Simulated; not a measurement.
# NaFOH2, PBE0: a self-consistent calculation at fixed positions

Program: an electronic-structure code (development build), plane waves with its own PAW datasets. The system is an isolated atom, molecule or cluster in a periodic box.

## Input

Lengths are in Å, energies in eV and positions fractional. Keys for the starting density, mixing and convergence are left out.

```yaml
crystal:
  lattice:
    - [11.184107, 0.0, 0.0]
    - [0.0, 13.649526, 0.0]
    - [0.0, 0.0, 14.2054]
  atoms:
    - { symbol: Na, position: [0.500848268, 0.531385684, 0.46200693] }
    - { symbol: F, position: [0.505979778, 0.632446956, 0.353170264] }
    - { symbol: O, position: [0.498088235, 0.423733247, 0.589538548] }
    - { symbol: H, position: [0.551423736, 0.426904476, 0.646829736] }
    - { symbol: H, position: [0.448576264, 0.367553044, 0.593627238] }
kpoints:
  mp_grid: { grid: [1, 1, 1], shift: [0, 0, 0] }
magnetization:
  spin_polarized: false
scf:
  occupations: { method: gaussian, width: 0.0433 }
hamiltonian:
  pseudopotentials: { kind: paw }
  xc: pbe0
basis:
  ecutwfc: 420
```

## Result

- Free energy: -2894.5016 eV per cell, -578.9003 eV per atom (its zero depends on the PAW datasets)
- Valence electrons: 24
- k-points at the start of the run: 1
- Spin: not polarised

Electrons near each atom are the smooth valence density's integral over a sphere (radii in Å: Na 1.40, F 0.96, O 0.95, H 0.66). The spheres may overlap, only waves up to 11 Å⁻¹ are summed, and the values aren't ionic charges.

| Atom | Electrons |
|---|---|
| Na 1 | 8.31 |
| F 2 | 6.68 |
| O 3 | 5.99 |
| H 4 | 0.93 |
| H 5 | 1.10 |

Long-wave Fourier components of the smooth valence density, as its integral over the cell times exp(-iG·r), in electrons:

| h k l | d, Å | Re | Im |
|---|---|---|---|
| 0 0 1 | 14.205 | -19.0 | -3.74 |
| 0 1 0 | 13.649 | -19.9 | 3.54 |
| 1 0 0 | 11.184 | -23.4 | 0.25 |
| 0 1 1 | 9.842 | 23.1 | 0.35 |
| 0 1 -1 | 9.842 | 9.36 | -4.11 |
| 1 0 1 | 8.787 | 18.8 | 3.58 |
| 1 0 -1 | 8.787 | 18.3 | -3.81 |
| 1 1 0 | 8.651 | 19.2 | -3.69 |
| 1 -1 0 | 8.651 | 19.7 | 3.30 |
| 1 1 1 | 7.389 | -22.5 | -0.12 |
| 1 1 -1 | 7.389 | -8.83 | 4.05 |
| 1 -1 1 | 7.389 | -9.54 | -4.13 |
| 1 -1 -1 | 7.389 | -22.6 | 0.59 |
| 0 0 2 | 7.103 | 7.78 | 3.97 |

This state isn't known to be the ground state.
